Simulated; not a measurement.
# Ge4O8, r2SCAN: a self-consistent calculation at fixed positions

Program: an electronic-structure code (development build), plane waves with its own PAW datasets. The cell matches entry 2104027 of the Crystallography Open Database, at 1.044 times its volume per atom.

## Input

Lengths are in Å, energies in eV and positions fractional. Keys for the starting density, mixing and convergence are left out.

```yaml
crystal:
  lattice:
    - [4.3985, 0.0, 0.0]
    - [0.0, 4.3985, 0.0]
    - [0.0, 0.0, 4.3985]
  atoms:
    - { symbol: Ge, position: [0.0, 0.0, 0.0] }
    - { symbol: Ge, position: [0.5, 0.0, 0.5] }
    - { symbol: Ge, position: [0.5, 0.5, 0.0] }
    - { symbol: Ge, position: [0.0, 0.5, 0.5] }
    - { symbol: O, position: [0.3417, 0.3417, 0.3417] }
    - { symbol: O, position: [0.1583, 0.6583, 0.8417] }
    - { symbol: O, position: [0.8417, 0.1583, 0.6583] }
    - { symbol: O, position: [0.6583, 0.8417, 0.1583] }
    - { symbol: O, position: [0.6583, 0.6583, 0.6583] }
    - { symbol: O, position: [0.8417, 0.3417, 0.1583] }
    - { symbol: O, position: [0.1583, 0.8417, 0.3417] }
    - { symbol: O, position: [0.3417, 0.1583, 0.8417] }
kpoints:
  mp_grid: { grid: [4, 4, 4], shift: [0.0, 0.0, 0.0] }
magnetization:
  spin_polarized: false
scf:
  occupations: { method: fermi_dirac }
  lower_state_search: "off"
hamiltonian:
  pseudopotentials: { kind: paw }
  xc: r2scan
basis:
  ecutwfc: 500
```

## Result

- Free energy: -21754.2534 eV per cell, -1812.8545 eV per atom (its zero depends on the PAW datasets)
- Energy extrapolated to zero smearing: -21754.2534 eV per cell
- Valence electrons: 104
- k-points at the start of the run: 11
- Spin: not polarised

Electrons near each atom are the smooth valence density's integral over a sphere (radii in Å: Ge 1.40, O 0.95). The spheres may overlap, only waves up to 11 Å⁻¹ are summed, and the values aren't ionic charges.

| Atom | Electrons |
|---|---|
| Ge 1 | 16.03 |
| Ge 2 | 16.03 |
| Ge 3 | 16.03 |
| Ge 4 | 16.03 |
| O 5 | 6.09 |
| O 6 | 6.09 |
| O 7 | 6.09 |
| O 8 | 6.09 |
| O 9 | 6.09 |
| O 10 | 6.09 |
| O 11 | 6.09 |
| O 12 | 6.09 |

Long-wave Fourier components of the smooth valence density, as the integral over the cell of the density times exp(-iG·r), in electrons:

| h k l | d, Å | Re | Im |
|---|---|---|---|
| 1 1 1 | 2.539 | 29.3 | 0.00 |
| 1 1 -1 | 2.539 | 29.3 | 0.00 |
| 1 -1 1 | 2.539 | 29.3 | 0.00 |
| 1 -1 -1 | 2.539 | 29.3 | 0.00 |
| 0 0 2 | 2.199 | 20.1 | 0.00 |
| 0 2 0 | 2.199 | 20.1 | 0.00 |
| 2 0 0 | 2.199 | 20.1 | 0.00 |
| 0 2 1 | 1.967 | 18.8 | 0.00 |
| 0 2 -1 | 1.967 | -18.8 | 0.00 |
| 1 0 2 | 1.967 | 18.8 | 0.00 |
| 1 0 -2 | 1.967 | -18.8 | 0.00 |
| 2 1 0 | 1.967 | 18.8 | 0.00 |
| 2 -1 0 | 1.967 | -18.8 | 0.00 |
| 1 1 2 | 1.796 | -8.88 | 0.00 |

This state isn't known to be the ground state.
